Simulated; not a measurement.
# Ta4Al4O16, a composed functional: a self-consistent calculation at fixed positions

Program: an electronic-structure code (development build), plane waves with its own PAW datasets. The cell is disordered. It was generated, and needn't be a real material.

## Input

Lengths are in Å, energies in eV and positions fractional. Keys for the starting density, mixing and convergence are left out.

```yaml
crystal:
  lattice:
    - [6.262832, -0.123088, 0.116971]
    - [1.067632, 6.767694, 0.416118]
    - [0.320427, 0.724876, 7.490787]
  atoms:
    - { symbol: Ta, position: [0.301459, 0.875258, 0.397736] }
    - { symbol: Ta, position: [0.82845, 0.775437, 0.303999] }
    - { symbol: Ta, position: [0.967558, 0.411498, 0.625372] }
    - { symbol: Ta, position: [0.731447, 0.623675, 0.941441] }
    - { symbol: Al, position: [0.51968, 0.317454, 0.805169] }
    - { symbol: Al, position: [0.561027, 0.146326, 0.145271] }
    - { symbol: Al, position: [0.250943, 0.642043, 0.821355] }
    - { symbol: Al, position: [0.267522, 0.067167, 0.725545] }
    - { symbol: O, position: [0.796014, 0.025425, 0.522426] }
    - { symbol: O, position: [0.543739, 0.986964, 0.908099] }
    - { symbol: O, position: [0.113885, 0.193729, 0.195228] }
    - { symbol: O, position: [0.591601, 0.61939, 0.570914] }
    - { symbol: O, position: [0.852571, 0.298918, 0.301938] }
    - { symbol: O, position: [0.60327, 0.485296, 0.264291] }
    - { symbol: O, position: [0.001477, 0.898559, 0.862268] }
    - { symbol: O, position: [0.787593, 0.082649, 0.753006] }
    - { symbol: O, position: [0.602584, 0.372767, 0.506146] }
    - { symbol: O, position: [0.342802, 0.493155, 0.401877] }
    - { symbol: O, position: [0.196851, 0.487535, 0.137169] }
    - { symbol: O, position: [0.512477, 0.148785, 0.457027] }
    - { symbol: O, position: [0.536958, 0.842909, 0.67702] }
    - { symbol: O, position: [0.229229, 0.255986, 0.398724] }
    - { symbol: O, position: [0.245868, 0.886603, 0.998461] }
    - { symbol: O, position: [0.389999, 0.668877, 0.14297] }
kpoints:
  mp_grid: { grid: [3, 3, 3], shift: [0.0, 0.0, 0.0] }
magnetization:
  spin_polarized: false
scf:
  occupations: { method: tetrahedron }
  lower_state_search: "off"
hamiltonian:
  pseudopotentials: { kind: paw }
  xc:
    exchange: { pbe: { weight: 1.0, kappa: 0.656, mu: 0.1391 } }
    correlation: pbe
basis:
  ecutwfc: 420
```

## Result

- Free energy: -50260.9950 eV per cell, -2094.2081 eV per atom (its zero depends on the PAW datasets)
- Valence electrons: 160
- k-points at the start of the run: 14
- Spin: not polarised

Electrons near each atom are the smooth valence density's integral over a sphere (radii in Å: Ta 1.40, Al 1.40, O 0.95). The spheres may overlap, only waves up to 11 Å⁻¹ are summed, and the values aren't ionic charges.

| Atom | Electrons |
|---|---|
| Ta 1 | 10.60 |
| Ta 2 | 10.60 |
| Ta 3 | 10.62 |
| Ta 4 | 10.59 |
| Al 5 | 2.06 |
| Al 6 | 1.72 |
| Al 7 | 1.85 |
| Al 8 | 2.06 |
| O 9 | 5.27 |
| O 10 | 5.44 |
| O 11 | 5.25 |
| O 12 | 5.39 |
| O 13 | 5.26 |
| O 14 | 5.36 |
| O 15 | 5.38 |
| O 16 | 5.33 |
| O 17 | 5.40 |
| O 18 | 5.31 |
| O 19 | 5.26 |
| O 20 | 5.37 |
| O 21 | 5.43 |
| O 22 | 5.33 |
| O 23 | 5.38 |
| O 24 | 5.33 |

Long-wave Fourier components of the smooth valence density, as its integral over the cell times exp(-iG·r), in electrons:

| h k l | d, Å | Re | Im |
|---|---|---|---|
| 0 0 1 | 7.428 | -20.0 | -12.3 |
| 0 1 0 | 6.716 | -2.95 | 8.89 |
| 1 0 0 | 6.201 | -11.5 | 9.05 |
| 0 1 1 | 5.418 | 1.04 | 28.1 |
| 1 1 0 | 4.883 | -1.14 | -14.2 |
| 1 0 1 | 4.852 | -9.78 | -3.01 |
| 1 0 -1 | 4.674 | 22.6 | -5.58 |
| 0 1 -1 | 4.636 | 5.63 | 5.48 |
| 1 1 1 | 4.377 | -1.31 | -6.75 |
| 1 -1 0 | 4.288 | 2.80 | 5.82 |
| 1 -1 -1 | 3.837 | 5.27 | 7.13 |
| 1 1 -1 | 3.836 | -0.86 | 2.41 |
| 0 0 2 | 3.714 | 3.32 | 13.2 |
| 1 -1 1 | 3.601 | -0.11 | -14.1 |

This state isn't known to be the ground state.
